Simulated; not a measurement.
# Fe4Rb4S8, PBE +U: a self-consistent calculation at fixed positions

Program: an electronic-structure code (development build), plane waves with its own PAW datasets. The cell matches entry 1008342 of the Crystallography Open Database, at 1.011 times its volume per atom.

## Input

Lengths are in Å, energies in eV and positions fractional. Keys for the starting density, mixing and convergence are left out.

```yaml
crystal:
  lattice:
    - [3.60726492, 5.83013091, 0.0]
    - [3.60726492, -5.83013091, 0.0]
    - [4.12170535, 0.0, -10.09996043]
  atoms:
    - { symbol: Fe, position: [0.0, 0.0, 0.375] }
    - { symbol: Fe, position: [0.0, 0.0, 0.875] }
    - { symbol: Fe, position: [0.0, 0.0, 0.125] }
    - { symbol: Fe, position: [0.0, 0.0, 0.625] }
    - { symbol: Rb, position: [0.354, 0.646, 0.375] }
    - { symbol: Rb, position: [0.354, 0.646, 0.875] }
    - { symbol: Rb, position: [0.646, 0.354, 0.125] }
    - { symbol: Rb, position: [0.646, 0.354, 0.625] }
    - { symbol: S, position: [0.299, 0.079, 0.465] }
    - { symbol: S, position: [0.299, 0.079, 0.965] }
    - { symbol: S, position: [0.921, 0.701, 0.285] }
    - { symbol: S, position: [0.921, 0.701, 0.785] }
    - { symbol: S, position: [0.701, 0.921, 0.035] }
    - { symbol: S, position: [0.701, 0.921, 0.535] }
    - { symbol: S, position: [0.079, 0.299, 0.215] }
    - { symbol: S, position: [0.079, 0.299, 0.715] }
  symmetry: { detect: false, time_reversal: true }
kpoints:
  mp_grid: { grid: [3, 3, 2], shift: [0.0, 0.0, 0.5] }
magnetization:
  spin_polarized: true
scf:
  occupations: { method: cold, width: 0.0471 }
  lower_state_search: "off"
hamiltonian:
  pseudopotentials: { kind: paw }
  xc: pbe
  hubbard:
    projectors: all-electron-ortho-atomic
    sites: [{ species: Fe, l: d, u_eff: 5.18 }]
basis:
  ecutwfc: 420
```

## Result

- Free energy: -38209.3962 eV per cell, -2388.0873 eV per atom (its zero depends on the PAW datasets)
- Energy extrapolated to zero smearing: -38209.3962 eV per cell
- Valence electrons: 148
- k-points at the start of the run: 9
- Spin: collinear
- Total spin moment of the cell: about 0.0 μB

Electrons near each atom are the smooth valence density's integral over a sphere (radii in Å: Fe 1.40, Rb 1.40, S 1.32). The spheres may overlap, only waves up to 11 Å⁻¹ are summed, and the values aren't ionic charges. The spin moments are the program's own, from other spheres that don't overlap.

| Atom | Electrons | Spin moment, μB |
|---|---|---|
| Fe 1 | 15.74 | -3.43 |
| Fe 2 | 15.74 | -3.43 |
| Fe 3 | 15.74 | 3.43 |
| Fe 4 | 15.74 | 3.43 |
| Rb 5 | 7.45 | 0.00 |
| Rb 6 | 7.45 | 0.00 |
| Rb 7 | 7.45 | 0.00 |
| Rb 8 | 7.45 | 0.00 |
| S 9 | 5.41 | 0.04 |
| S 10 | 5.41 | 0.04 |
| S 11 | 5.41 | 0.04 |
| S 12 | 5.41 | 0.04 |
| S 13 | 5.41 | -0.04 |
| S 14 | 5.41 | -0.04 |
| S 15 | 5.41 | -0.04 |
| S 16 | 5.41 | -0.04 |

Long-wave Fourier components of the smooth valence density, as its integral over the cell times exp(-iG·r), in electrons:

| h k l | d, Å | Re | Im |
|---|---|---|---|
| 1 -1 0 | 5.830 | 57.3 | 0.00 |
| 0 1 0 | 5.796 | 51.4 | 0.00 |
| 1 0 0 | 5.796 | 51.4 | 0.00 |
| 0 1 2 | 4.633 | -4.42 | 0.00 |
| 1 0 2 | 4.633 | 4.42 | 0.00 |
| 1 -1 -2 | 3.817 | 8.38 | 0.00 |
| 1 -1 2 | 3.817 | -8.38 | 0.00 |
| 1 -2 0 | 3.359 | 60.5 | 0.00 |
| 2 -1 0 | 3.359 | 60.5 | 0.00 |
| 1 1 0 | 3.340 | 48.7 | 0.00 |
| 1 0 -2 | 3.308 | -30.7 | 0.00 |
| 0 1 -2 | 3.308 | 30.7 | 0.00 |
| 1 -2 -2 | 3.080 | 6.74 | 0.00 |
| 2 -1 2 | 3.080 | -6.74 | 0.00 |

This state isn't known to be the ground state.
